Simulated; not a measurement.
# Mn2Co2O6, a composed functional: a self-consistent calculation at fixed positions

Program: an electronic-structure code (development build), plane waves with its own PAW datasets. The cell is a known structure type with other elements put in, at an estimated volume. It was generated, and needn't be a real material.

## Input

Lengths are in Å, energies in eV and positions fractional. Keys for the starting density, mixing and convergence are left out.

```yaml
crystal:
  lattice:
    - [5.00703058, 0.0, 0.0]
    - [2.50351578, -4.78833707, 0.0]
    - [0.0, 0.0, -5.05191564]
  atoms:
    - { symbol: Mn, position: [0.4267, 0.1466, 0.0] }
    - { symbol: Mn, position: [0.5733, 0.8534, 0.5] }
    - { symbol: Co, position: [0.0686, 0.8628, 0.989] }
    - { symbol: Co, position: [0.9314, 0.1372, 0.489] }
    - { symbol: O, position: [0.2333, 0.01, 0.736] }
    - { symbol: O, position: [0.7667, 0.99, 0.236] }
    - { symbol: O, position: [0.7567, 0.01, 0.736] }
    - { symbol: O, position: [0.2433, 0.99, 0.236] }
    - { symbol: O, position: [0.233, 0.534, 0.975] }
    - { symbol: O, position: [0.767, 0.466, 0.475] }
kpoints:
  mp_grid: { grid: [4, 4, 4], shift: [0.0, 0.5, 0.5] }
magnetization:
  spin_polarized: false
scf:
  occupations: { method: fermi_dirac }
  lower_state_search: "off"
hamiltonian:
  pseudopotentials: { kind: paw }
  xc: { exchange: { slater: 0.88, pbe: 0.12 }, correlation: pbe }
basis:
  ecutwfc: 420
```

## Result

- Free energy: -21030.5833 eV per cell, -2103.0583 eV per atom (its zero depends on the PAW datasets)
- Energy extrapolated to zero smearing: -21030.3456 eV per cell
- Valence electrons: 100
- k-points at the start of the run: 12
- Spin: not polarised

Electrons near each atom are the smooth valence density's integral over a sphere (radii in Å: Mn 1.40, Co 1.39, O 0.95). The spheres may overlap, only waves up to 11 Å⁻¹ are summed, and the values aren't ionic charges.

| Atom | Electrons |
|---|---|
| Mn 1 | 15.39 |
| Mn 2 | 15.39 |
| Co 3 | 18.95 |
| Co 4 | 18.95 |
| O 5 | 5.71 |
| O 6 | 5.71 |
| O 7 | 5.71 |
| O 8 | 5.71 |
| O 9 | 5.72 |
| O 10 | 5.72 |

Long-wave Fourier components of the smooth valence density, as its integral over the cell times exp(-iG·r), in electrons:

| h k l | d, Å | Re | Im |
|---|---|---|---|
| 0 1 0 | 4.788 | 45.2 | 0.00 |
| 1 0 0 | 4.437 | 6.82 | 0.00 |
| 1 1 0 | 4.437 | 6.82 | 0.00 |
| 0 1 1 | 3.475 | -0.51 | 4.52 |
| 0 1 -1 | 3.475 | 0.51 | 4.52 |
| 1 0 1 | 3.334 | 2.16 | -29.8 |
| 1 0 -1 | 3.334 | -2.16 | -29.8 |
| 1 1 1 | 3.334 | -2.16 | 29.8 |
| 1 1 -1 | 3.334 | 2.16 | 29.8 |
| 1 2 0 | 2.692 | 1.44 | 0.00 |
| 1 -1 0 | 2.692 | 1.44 | 0.00 |
| 0 0 2 | 2.526 | 32.8 | 2.75 |
| 2 1 0 | 2.503 | 33.1 | 0.00 |
| 0 2 0 | 2.394 | 13.2 | 0.00 |

This state isn't known to be the ground state.
